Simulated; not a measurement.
# Cl2Na3O5Co2, r2SCAN: a self-consistent calculation at fixed positions

Program: an electronic-structure code (development build), plane waves with its own PAW datasets. The cell is a known structure type with other elements put in, at an estimated volume. It was generated, and needn't be a real material.

## Input

Lengths are in Å, energies in eV and positions fractional. Keys for the starting density, mixing and convergence are left out.

```yaml
crystal:
  lattice:
    - [0.0, 3.64923093, 0.0]
    - [3.64923093, 0.0, 0.0]
    - [1.82461497, 1.82461497, -11.19690888]
  atoms:
    - { symbol: Cl, position: [0.29297, 0.29297, 0.41406] }
    - { symbol: Cl, position: [0.70703, 0.70703, 0.58594] }
    - { symbol: Na, position: [0.15625, 0.15625, 0.6875] }
    - { symbol: Na, position: [0.84375, 0.84375, 0.3125] }
    - { symbol: Na, position: [0.0, 0.0, 0.0] }
    - { symbol: O, position: [0.5, 0.5, 0.0] }
    - { symbol: O, position: [0.08984, 0.58984, 0.82032] }
    - { symbol: O, position: [0.58984, 0.08984, 0.82032] }
    - { symbol: O, position: [0.91016, 0.41016, 0.17968] }
    - { symbol: O, position: [0.41016, 0.91016, 0.17968] }
    - { symbol: Co, position: [0.41992, 0.41992, 0.16016] }
    - { symbol: Co, position: [0.58008, 0.58008, 0.83984] }
kpoints:
  mp_grid: { grid: [5, 5, 2], shift: [0.0, 0.0, 0.5] }
magnetization:
  spin_polarized: false
scf:
  occupations: { method: fermi_dirac, width: 0.0631 }
  lower_state_search: "off"
hamiltonian:
  pseudopotentials: { kind: paw }
  xc: r2scan
basis:
  ecutwfc: 500
```

## Result

- Free energy: -19738.8586 eV per cell, -1644.9049 eV per atom (its zero depends on the PAW datasets)
- Energy extrapolated to zero smearing: -19738.7135 eV per cell
- Valence electrons: 105
- k-points at the start of the run: 15
- Spin: not polarised

Electrons near each atom are the smooth valence density's integral over a sphere (radii in Å: Cl 1.28, Na 1.40, O 0.95, Co 1.39). The spheres may overlap, only waves up to 11 Å⁻¹ are summed, and the values aren't ionic charges.

| Atom | Electrons |
|---|---|
| Cl 1 | 6.16 |
| Cl 2 | 6.16 |
| Na 3 | 8.50 |
| Na 4 | 8.50 |
| Na 5 | 8.34 |
| O 6 | 5.69 |
| O 7 | 5.67 |
| O 8 | 5.67 |
| O 9 | 5.67 |
| O 10 | 5.67 |
| Co 11 | 18.05 |
| Co 12 | 18.05 |

Long-wave Fourier components of the smooth valence density, as its integral over the cell times exp(-iG·r), in electrons:

| h k l | d, Å | Re | Im |
|---|---|---|---|
| 0 0 1 | 11.197 | 24.1 | 0.00 |
| 0 0 2 | 5.598 | -19.4 | 0.00 |
| 0 0 3 | 3.732 | -20.2 | 0.00 |
| 0 1 0 | 3.602 | -15.6 | 0.00 |
| 0 1 1 | 3.602 | -15.6 | 0.00 |
| 1 0 0 | 3.602 | -15.6 | 0.00 |
| 1 0 1 | 3.602 | -15.6 | 0.00 |
| 0 1 2 | 3.278 | -7.24 | 0.00 |
| 0 1 -1 | 3.278 | -7.24 | 0.00 |
| 1 0 2 | 3.278 | -7.24 | 0.00 |
| 1 0 -1 | 3.278 | -7.24 | 0.00 |
| 0 1 3 | 2.829 | 17.7 | 0.00 |
| 0 1 -2 | 2.829 | 17.7 | 0.00 |
| 1 0 3 | 2.829 | 17.7 | 0.00 |

This state isn't known to be the ground state.
